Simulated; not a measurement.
# Sb4Se4Br4, PBE: a self-consistent calculation at fixed positions

Program: an electronic-structure code (development build), plane waves with its own PAW datasets. The cell is disordered. It was generated, and needn't be a real material.

## Input

Lengths are in Å, energies in eV and positions fractional. Keys for the starting density, mixing and convergence are left out.

```yaml
crystal:
  lattice:
    - [5.828416, 0.485667, -0.729069]
    - [0.896337, 8.568131, -0.854268]
    - [-0.111792, -1.376222, 7.356394]
  atoms:
    - { symbol: Sb, position: [0.823997, 0.562495, 0.167945] }
    - { symbol: Sb, position: [0.213743, 0.654426, 0.534077] }
    - { symbol: Sb, position: [0.217261, 0.79334, 0.195001] }
    - { symbol: Sb, position: [0.484358, 0.86954, 0.908204] }
    - { symbol: Se, position: [0.948256, 0.922084, 0.843933] }
    - { symbol: Se, position: [0.933896, 0.112917, 0.406522] }
    - { symbol: Se, position: [0.383704, 0.201968, 0.803973] }
    - { symbol: Se, position: [0.544327, 0.361883, 0.30936] }
    - { symbol: Br, position: [0.10602, 0.531399, 0.838374] }
    - { symbol: Br, position: [0.149103, 0.194308, 0.127791] }
    - { symbol: Br, position: [0.654899, 0.885226, 0.472214] }
    - { symbol: Br, position: [0.850771, 0.264957, 0.79622] }
kpoints:
  mp_grid: { grid: [3, 3, 3], shift: [0.0, 0.5, 0.0] }
magnetization:
  spin_polarized: false
scf:
  occupations: { method: fermi_dirac }
  lower_state_search: "off"
hamiltonian:
  pseudopotentials: { kind: paw }
  xc: pbe
basis:
  ecutwfc: 420
```

## Result

- Free energy: -58942.8493 eV per cell, -4911.9041 eV per atom (its zero depends on the PAW datasets)
- Energy extrapolated to zero smearing: -58942.6948 eV per cell
- Valence electrons: 152
- k-points at the start of the run: 14
- Spin: not polarised

Electrons near each atom are the smooth valence density's integral over a sphere (radii in Å: Sb 1.40, Se 1.40, Br 1.40). The spheres may overlap, only waves up to 11 Å⁻¹ are summed, and the values aren't ionic charges.

| Atom | Electrons |
|---|---|
| Sb 1 | 12.77 |
| Sb 2 | 12.82 |
| Sb 3 | 12.85 |
| Sb 4 | 12.80 |
| Se 5 | 14.74 |
| Se 6 | 14.61 |
| Se 7 | 14.61 |
| Se 8 | 14.64 |
| Br 9 | 6.00 |
| Br 10 | 5.92 |
| Br 11 | 5.96 |
| Br 12 | 5.95 |

Long-wave Fourier components of the smooth valence density, as its integral over the cell times exp(-iG·r), in electrons:

| h k l | d, Å | Re | Im |
|---|---|---|---|
| 0 1 0 | 8.200 | 12.2 | 4.40 |
| 0 0 1 | 7.146 | 7.72 | -4.30 |
| 0 1 -1 | 6.247 | 4.91 | -13.4 |
| 1 0 0 | 5.749 | 8.36 | -8.69 |
| 1 1 0 | 5.112 | 18.7 | 8.88 |
| 0 1 1 | 4.807 | 7.73 | 25.9 |
| 1 1 -1 | 4.766 | -8.62 | 7.83 |
| 1 0 -1 | 4.722 | -12.5 | -0.44 |
| 1 -1 0 | 4.385 | -3.38 | -8.90 |
| 1 0 1 | 4.271 | 5.92 | -3.65 |
| 0 2 0 | 4.100 | -12.8 | 2.69 |
| 0 2 -1 | 4.035 | 4.43 | 20.3 |
| 1 -1 1 | 3.842 | -11.2 | -15.2 |
| 1 1 1 | 3.736 | -37.4 | -33.4 |

This state isn't known to be the ground state.
